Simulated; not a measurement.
# O2AgCu, r2SCAN with spin-orbit coupling: a self-consistent calculation at fixed positions

Program: an electronic-structure code (development build), plane waves with its own PAW datasets. The cell is a known structure type with other elements put in, at an estimated volume. It was generated, and needn't be a real material.

## Input

Lengths are in Å, energies in eV and positions fractional. Keys for the starting density, mixing and convergence are left out.

```yaml
crystal:
  lattice:
    - [1.483355, 2.569245, 0.0]
    - [-1.483355, 2.569245, 0.0]
    - [0.0, -1.712827, 6.126095]
  atoms:
    - { symbol: O, position: [0.125, 0.125, 0.375] }
    - { symbol: O, position: [0.875, 0.875, 0.625] }
    - { symbol: Ag, position: [0.0, 0.0, 0.0] }
    - { symbol: Cu, position: [0.5, 0.5, 0.5], spin: 1, spin_axis: [0.87894, -0.47664, 0.01653] }
kpoints:
  mp_grid: { grid: [7, 7, 3], shift: [0.5, 0.5, 0.5] }
magnetization:
  noncollinear: true
  spin_orbit: true
scf:
  occupations: { method: fermi_dirac }
hamiltonian:
  pseudopotentials: { kind: paw_fr }
  xc: r2scan
basis:
  ecutwfc: 500
```

## Result

- Free energy: -15358.5815 eV per cell, -3839.6454 eV per atom (its zero depends on the PAW datasets)
- Energy extrapolated to zero smearing: -15358.5632 eV per cell
- Valence electrons: 50
- k-points at the start of the run: 74
- Spin: spinor wavefunctions
- Total spin moment of the cell: about (1.6, -0.9, 0.0) μB

Electrons near each atom are the smooth valence density's integral over a sphere (radii in Å: O 0.95, Ag 1.40, Cu 1.40). The spheres may overlap, only waves up to 11 Å⁻¹ are summed, and the values aren't ionic charges. The spin moments are the program's own, under a smooth weight round each atom that overlaps its neighbours', so an atom can show some of a neighbour's spin and they needn't add up to the total.

| Atom | Electrons | Spin moment (x, y, z), μB |
|---|---|---|
| O 1 | 5.70 | 0.48, -0.26, 0.01 |
| O 2 | 5.70 | 0.48, -0.26, 0.01 |
| Ag 3 | 17.89 | 0.02, -0.01, 0.00 |
| Cu 4 | 20.22 | 0.91, -0.49, 0.02 |

Long-wave Fourier components of the smooth valence density, as the integral over the cell of the density times exp(-iG·r), in electrons:

| h k l | d, Å | Re | Im |
|---|---|---|---|
| 0 0 1 | 6.126 | -8.48 | 0.00 |
| 0 0 2 | 3.063 | 27.3 | 0.00 |
| 0 1 0 | 2.545 | 3.35 | 0.00 |
| 1 0 0 | 2.545 | 3.35 | 0.00 |
| 1 1 -1 | 2.545 | 3.35 | 0.00 |
| 0 1 -1 | 2.474 | 23.8 | 0.00 |
| 1 0 -1 | 2.474 | 23.8 | 0.00 |
| 1 1 0 | 2.474 | 23.8 | 0.00 |
| 0 1 1 | 2.243 | 15.0 | 0.00 |
| 1 0 1 | 2.243 | 15.0 | 0.00 |
| 1 1 -2 | 2.243 | 15.0 | 0.00 |
| 1 1 1 | 2.106 | -7.33 | 0.00 |
| 0 1 -2 | 2.106 | -7.33 | 0.00 |
| 1 0 -2 | 2.106 | -7.33 | 0.00 |

This state isn't known to be the ground state.
